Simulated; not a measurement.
# Y4Te4, a composed functional: a self-consistent calculation at fixed positions

Program: an electronic-structure code (development build), plane waves with its own PAW datasets. The cell is strained, with displaced atoms. It was generated, and needn't be a real material.

## Input

Lengths are in Å, energies in eV and positions fractional. Keys for the starting density, mixing and convergence are left out.

```yaml
crystal:
  lattice:
    - [-3.035159, 0.031258, 3.066667]
    - [2.934354, -5.907212, 2.903347]
    - [2.895637, 5.931011, 2.989661]
  atoms:
    - { symbol: "Y", position: [0.927473, 0.215112, 0.748974] }
    - { symbol: "Y", position: [0.080911, 0.790246, 0.294833] }
    - { symbol: "Y", position: [0.546357, 0.235993, 0.21509] }
    - { symbol: "Y", position: [0.499385, 0.73481, 0.713057] }
    - { symbol: Te, position: [0.955504, 0.007664, 0.027201] }
    - { symbol: Te, position: [0.046026, 0.513691, 0.520195] }
    - { symbol: Te, position: [0.579925, 0.043759, 0.473622] }
    - { symbol: Te, position: [0.503018, 0.484817, 0.994839] }
kpoints:
  mp_grid: { grid: [3, 2, 2], shift: [0, 0, 0] }
magnetization:
  spin_polarized: false
scf:
  occupations: { method: gaussian, width: 0.0445 }
hamiltonian:
  pseudopotentials: { kind: paw }
  xc:
    exchange: pbe
    correlation: pbe
    exx: { coeff: 0.356, omega: 0.107 }
basis:
  ecutwfc: 420
```

## Result

The hybrid ran on the mesh above. Its free energy and density were then corrected to a 4×3×3 mesh, by adding the change that a PBE run showed between the two meshes.

- Free energy: -43361.2292 eV per cell, -5420.1536 eV per atom (its zero depends on the PAW datasets)
- Valence electrons: 108
- k-points at the start of the run: 8
- Spin: not polarised

Electrons near each atom are the smooth valence density's integral over a sphere (radii in Å: Y 1.40, Te 1.40). The spheres may overlap, only waves up to 11 Å⁻¹ are summed, and the values aren't ionic charges.

| Atom | Electrons |
|---|---|
| Y 1 | 9.12 |
| Y 2 | 8.95 |
| Y 3 | 9.20 |
| Y 4 | 8.94 |
| Te 5 | 14.51 |
| Te 6 | 14.43 |
| Te 7 | 14.60 |
| Te 8 | 14.36 |

Long-wave Fourier components of the smooth valence density, as its integral over the cell times exp(-iG·r), in electrons:

| h k l | d, Å | Re | Im |
|---|---|---|---|
| 0 0 1 | 6.808 | -2.66 | -2.15 |
| 0 1 0 | 6.772 | 3.85 | -4.78 |
| 0 1 -1 | 5.919 | 1.26 | 2.73 |
| 1 0 0 | 4.314 | -0.86 | 7.72 |
| 0 1 1 | 4.144 | -0.87 | -11.9 |
| 1 0 1 | 3.672 | -5.32 | 3.41 |
| 1 1 0 | 3.639 | 14.1 | 14.7 |
| 1 -1 0 | 3.638 | -5.10 | 7.38 |
| 1 0 -1 | 3.616 | -0.79 | 1.40 |
| 0 1 -2 | 3.570 | -1.75 | -4.89 |
| 0 2 -1 | 3.555 | -1.53 | 9.62 |
| 1 -1 1 | 3.511 | 18.6 | -1.56 |
| 1 1 -1 | 3.462 | 15.1 | -4.29 |
| 0 0 2 | 3.404 | 18.6 | -4.22 |

This state isn't known to be the ground state.
